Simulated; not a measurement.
# Nb5Sr2O9, a composed functional: a self-consistent calculation at fixed positions

Program: an electronic-structure code (development build), plane waves with its own PAW datasets. The cell is a slab in vacuum. It was generated, and needn't be a real material.

## Input

Lengths are in Å, energies in eV and positions fractional. Keys for the starting density, mixing and convergence are left out.

```yaml
crystal:
  lattice:
    - [11.632625, 0.0, 0.0]
    - [-0.031414, -4.035063, 0.0]
    - [0.0, 0.0, 16.33222]
  atoms:
    - { symbol: Nb, position: [0.505727, 0.468513, 0.181176], spin: 1.0 }
    - { symbol: Nb, position: [0.492014, 0.005882, 0.060327], spin: 1.0 }
    - { symbol: Nb, position: [0.318106, 0.497, 0.062757], spin: 1.0 }
    - { symbol: Nb, position: [0.668556, 0.483079, 0.059976], spin: 1.0 }
    - { symbol: Nb, position: [0.992732, 0.499428, 0.057693], spin: 1.0 }
    - { symbol: Sr, position: [0.166167, 0.020709, 0.187803] }
    - { symbol: Sr, position: [0.835607, 0.953316, 0.18548] }
    - { symbol: O, position: [0.002727, 0.015474, 0.064957] }
    - { symbol: O, position: [0.007168, 0.47442, 0.180151] }
    - { symbol: O, position: [0.159151, 0.50096, 0.065057] }
    - { symbol: O, position: [0.835192, 0.497094, 0.069275] }
    - { symbol: O, position: [0.331333, 0.997925, 0.069194] }
    - { symbol: O, position: [0.330983, 0.486485, 0.181101] }
    - { symbol: O, position: [0.681129, 0.00512, 0.05643] }
    - { symbol: O, position: [0.669291, 0.47566, 0.185205] }
    - { symbol: O, position: [0.49339, 0.996473, 0.183012] }
kpoints:
  mp_grid: { grid: [2, 5, 1], shift: [0.0, 0.5, 0.0] }
magnetization:
  spin_polarized: true
scf:
  occupations: { method: fermi_dirac }
hamiltonian:
  pseudopotentials: { kind: paw }
  xc: { exchange: { b88: 0.48, slater: 0.52 }, correlation: lda }
basis:
  ecutwfc: 420
```

## Result

- Free energy: -34759.0468 eV per cell, -2172.4404 eV per atom (its zero depends on the PAW datasets)
- Energy extrapolated to zero smearing: -34758.9341 eV per cell
- Valence electrons: 139
- k-points at the start of the run: 6
- Spin: collinear
- Total spin moment of the cell: about 0.2 μB

Electrons near each atom are the smooth valence density's integral over a sphere (radii in Å: Nb 1.40, Sr 1.40, O 0.95). The spheres may overlap, only waves up to 11 Å⁻¹ are summed, and the values aren't ionic charges. The spin moments are the program's own, from other spheres that don't overlap.

| Atom | Electrons | Spin moment, μB |
|---|---|---|
| Nb 1 | 12.14 | 0.00 |
| Nb 2 | 12.00 | 0.00 |
| Nb 3 | 12.15 | 0.00 |
| Nb 4 | 11.94 | 0.00 |
| Nb 5 | 12.14 | 0.08 |
| Sr 6 | 7.99 | 0.00 |
| Sr 7 | 7.98 | 0.00 |
| O 8 | 5.73 | -0.01 |
| O 9 | 5.63 | 0.01 |
| O 10 | 5.85 | 0.00 |
| O 11 | 5.86 | 0.00 |
| O 12 | 5.90 | 0.00 |
| O 13 | 5.75 | 0.00 |
| O 14 | 5.78 | 0.00 |
| O 15 | 5.76 | 0.00 |
| O 16 | 5.83 | 0.00 |

Long-wave Fourier components of the smooth valence density, as its integral over the cell times exp(-iG·r), in electrons:

| h k l | d, Å | Re | Im |
|---|---|---|---|
| 0 0 1 | 16.332 | 97.0 | -81.4 |
| 1 0 0 | 11.632 | -13.2 | -0.43 |
| 1 0 1 | 9.475 | -8.41 | 9.04 |
| 1 0 -1 | 9.475 | -7.12 | -9.37 |
| 0 0 2 | 8.166 | 18.8 | -92.3 |
| 1 0 2 | 6.684 | 1.51 | 9.36 |
| 1 0 -2 | 6.684 | 3.42 | -8.33 |
| 2 0 0 | 5.816 | 11.5 | 0.41 |
| 2 0 1 | 5.479 | 6.76 | -7.52 |
| 2 0 -1 | 5.479 | 6.27 | 8.86 |
| 0 0 3 | 5.444 | -18.7 | -49.1 |
| 1 0 3 | 4.931 | 5.51 | 1.82 |
| 1 0 -3 | 4.931 | 6.95 | 0.72 |
| 2 0 2 | 4.737 | -1.35 | -6.93 |

This state isn't known to be the ground state.
